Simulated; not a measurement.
# O14Sr2Al4B4, LDA: a self-consistent calculation at fixed positions

Program: an electronic-structure code (development build), plane waves with its own PAW datasets. The cell is strained, with displaced atoms. It was generated, and needn't be a real material.

## Input

Lengths are in Å, energies in eV and positions fractional. Keys for the starting density, mixing and convergence are left out.

```yaml
crystal:
  lattice:
    - [7.72672, 4.314741, 0.228824]
    - [-2.645518, 4.435889, 0.098716]
    - [2.681416, 1.684816, 8.06484]
  atoms:
    - { symbol: O, position: [0.989099, 0.487946, 0.507319] }
    - { symbol: O, position: [0.498072, 0.987065, 0.508261] }
    - { symbol: O, position: [0.264164, 0.247406, 0.785859] }
    - { symbol: O, position: [0.776282, 0.746064, 0.794328] }
    - { symbol: O, position: [0.377652, 0.682015, 0.802236] }
    - { symbol: O, position: [0.853861, 0.197058, 0.782563] }
    - { symbol: O, position: [0.062209, 0.594581, 0.800784] }
    - { symbol: O, position: [0.567903, 0.078856, 0.797486] }
    - { symbol: O, position: [0.128311, 0.161186, 0.221486] }
    - { symbol: O, position: [0.638002, 0.684577, 0.214799] }
    - { symbol: O, position: [0.418596, 0.087451, 0.212181] }
    - { symbol: O, position: [0.925, 0.614929, 0.200296] }
    - { symbol: O, position: [0.222972, 0.736786, 0.203238] }
    - { symbol: O, position: [0.734043, 0.225583, 0.192012] }
    - { symbol: Sr, position: [0.981636, 0.006172, 0.007204] }
    - { symbol: Sr, position: [0.509611, 0.478351, 0.984216] }
    - { symbol: Al, position: [0.419088, 0.009828, 0.725456] }
    - { symbol: Al, position: [0.931642, 0.535198, 0.706547] }
    - { symbol: Al, position: [0.064058, 0.511996, 0.297133] }
    - { symbol: Al, position: [0.567437, 0.977655, 0.296749] }
    - { symbol: B, position: [0.26028, 0.01295, 0.20152] }
    - { symbol: B, position: [0.761335, 0.478283, 0.178038] }
    - { symbol: B, position: [0.238801, 0.49217, 0.794372] }
    - { symbol: B, position: [0.720098, 0.990314, 0.798866] }
kpoints:
  mp_grid: { grid: [3, 4, 3], shift: [0.0, 0.0, 0.5] }
magnetization:
  spin_polarized: false
scf:
  occupations: { method: fermi_dirac }
  lower_state_search: "off"
hamiltonian:
  pseudopotentials: { kind: paw }
  xc: lda
basis:
  ecutwfc: 420
```

## Result

- Free energy: -17340.1690 eV per cell, -722.5070 eV per atom (its zero depends on the PAW datasets)
- Energy extrapolated to zero smearing: -17340.1690 eV per cell
- Valence electrons: 128
- k-points at the start of the run: 19
- Spin: not polarised

Electrons near each atom are the smooth valence density's integral over a sphere (radii in Å: O 0.95, Sr 1.40, Al 1.40, B 1.15). The spheres may overlap, only waves up to 11 Å⁻¹ are summed, and the values aren't ionic charges.

| Atom | Electrons |
|---|---|
| O 1 | 5.87 |
| O 2 | 5.80 |
| O 3 | 5.96 |
| O 4 | 5.93 |
| O 5 | 5.75 |
| O 6 | 5.73 |
| O 7 | 5.75 |
| O 8 | 5.88 |
| O 9 | 5.82 |
| O 10 | 5.81 |
| O 11 | 5.79 |
| O 12 | 5.69 |
| O 13 | 5.85 |
| O 14 | 5.93 |
| Sr 15 | 7.99 |
| Sr 16 | 7.98 |
| Al 17 | 4.45 |
| Al 18 | 4.98 |
| Al 19 | 4.14 |
| Al 20 | 4.22 |
| B 21 | 4.62 |
| B 22 | 4.29 |
| B 23 | 4.25 |
| B 24 | 4.53 |

Long-wave Fourier components of the smooth valence density, as its integral over the cell times exp(-iG·r), in electrons:

| h k l | d, Å | Re | Im |
|---|---|---|---|
| 1 0 0 | 8.149 | 0.52 | 2.50 |
| 0 0 1 | 7.976 | 24.9 | 1.16 |
| 1 0 1 | 7.297 | -1.18 | -0.10 |
| 0 1 0 | 5.160 | 1.47 | 0.50 |
| 1 0 -1 | 4.835 | 0.84 | 3.67 |
| 1 -1 0 | 4.443 | -12.5 | -0.88 |
| 0 1 1 | 4.414 | 0.69 | -2.77 |
| 2 0 1 | 4.387 | -15.4 | 2.00 |
| 1 0 2 | 4.306 | 1.27 | -1.52 |
| 1 1 0 | 4.280 | -13.4 | 0.18 |
| 0 1 -1 | 4.255 | -1.31 | 2.74 |
| 1 -1 1 | 4.213 | 2.38 | -1.53 |
| 1 1 1 | 4.212 | 5.80 | 0.04 |
| 2 0 0 | 4.074 | 9.73 | 2.14 |

This state isn't known to be the ground state.
